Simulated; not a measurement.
# Se4Cl4Hg6, a composed functional: a self-consistent calculation at fixed positions

Program: an electronic-structure code (development build), plane waves with its own PAW datasets. The cell matches entry 1538505 of the Crystallography Open Database, at 0.977 times its volume per atom.

## Input

Lengths are in Å, energies in eV and positions fractional. Keys for the starting density, mixing and convergence are left out.

```yaml
crystal:
  lattice:
    - [-4.495586, 4.495586, 4.495586]
    - [4.495586, -4.495586, 4.495586]
    - [4.495586, 4.495586, -4.495586]
  atoms:
    - { symbol: Se, position: [0.548, 0.548, 0.548] }
    - { symbol: Se, position: [0.5, 0.0, 0.952] }
    - { symbol: Se, position: [0.952, 0.5, 0.0] }
    - { symbol: Se, position: [0.0, 0.952, 0.5] }
    - { symbol: Cl, position: [0.028, 0.028, 0.028] }
    - { symbol: Cl, position: [0.5, 0.0, 0.472] }
    - { symbol: Cl, position: [0.472, 0.5, 0.0] }
    - { symbol: Cl, position: [0.0, 0.472, 0.5] }
    - { symbol: Hg, position: [0.25, 0.555, 0.305] }
    - { symbol: Hg, position: [0.75, 0.945, 0.195] }
    - { symbol: Hg, position: [0.305, 0.25, 0.555] }
    - { symbol: Hg, position: [0.195, 0.75, 0.945] }
    - { symbol: Hg, position: [0.555, 0.305, 0.25] }
    - { symbol: Hg, position: [0.945, 0.195, 0.75] }
kpoints:
  mp_grid: { grid: [3, 3, 3], shift: [0.0, 0.0, 0.0] }
magnetization:
  spin_polarized: false
scf:
  occupations: { method: gaussian, width: 0.0134 }
  lower_state_search: "off"
hamiltonian:
  pseudopotentials: { kind: paw }
  xc: { exchange: { rpbe: 0.37, b88: 0.63 }, correlation: pbe }
basis:
  ecutwfc: 420
```

## Result

- Free energy: -109323.8444 eV per cell, -7808.8460 eV per atom (its zero depends on the PAW datasets)
- Energy extrapolated to zero smearing: -109323.8444 eV per cell
- Valence electrons: 212
- k-points at the start of the run: 4
- Spin: not polarised

Electrons near each atom are the smooth valence density's integral over a sphere (radii in Å: Se 1.40, Cl 1.28, Hg 1.40). The spheres may overlap, only waves up to 11 Å⁻¹ are summed, and the values aren't ionic charges.

| Atom | Electrons |
|---|---|
| Se 1 | 15.12 |
| Se 2 | 15.12 |
| Se 3 | 15.12 |
| Se 4 | 15.12 |
| Cl 5 | 6.19 |
| Cl 6 | 6.19 |
| Cl 7 | 6.19 |
| Cl 8 | 6.19 |
| Hg 9 | 18.60 |
| Hg 10 | 18.60 |
| Hg 11 | 18.60 |
| Hg 12 | 18.60 |
| Hg 13 | 18.60 |
| Hg 14 | 18.60 |

Long-wave Fourier components of the smooth valence density, as its integral over the cell times exp(-iG·r), in electrons:

| h k l | d, Å | Re | Im |
|---|---|---|---|
| 0 0 1 | 6.358 | 0.00 | -14.9 |
| 0 1 0 | 6.358 | 0.00 | -14.9 |
| 0 1 -1 | 6.358 | 0.00 | 14.9 |
| 1 0 0 | 6.358 | 0.00 | -14.9 |
| 1 0 -1 | 6.358 | 0.00 | -14.9 |
| 1 -1 0 | 6.358 | 0.00 | 14.9 |
| 1 1 -1 | 4.496 | -54.3 | 0.00 |
| 1 -1 1 | 4.496 | -54.3 | 0.00 |
| 1 -1 -1 | 4.496 | -54.3 | 0.00 |
| 0 1 1 | 3.671 | 15.8 | 28.4 |
| 0 1 -2 | 3.671 | 15.8 | 28.4 |
| 0 2 -1 | 3.671 | -15.8 | 28.4 |
| 1 0 1 | 3.671 | 15.8 | 28.4 |
| 1 0 -2 | 3.671 | -15.8 | -28.4 |

This state isn't known to be the ground state.
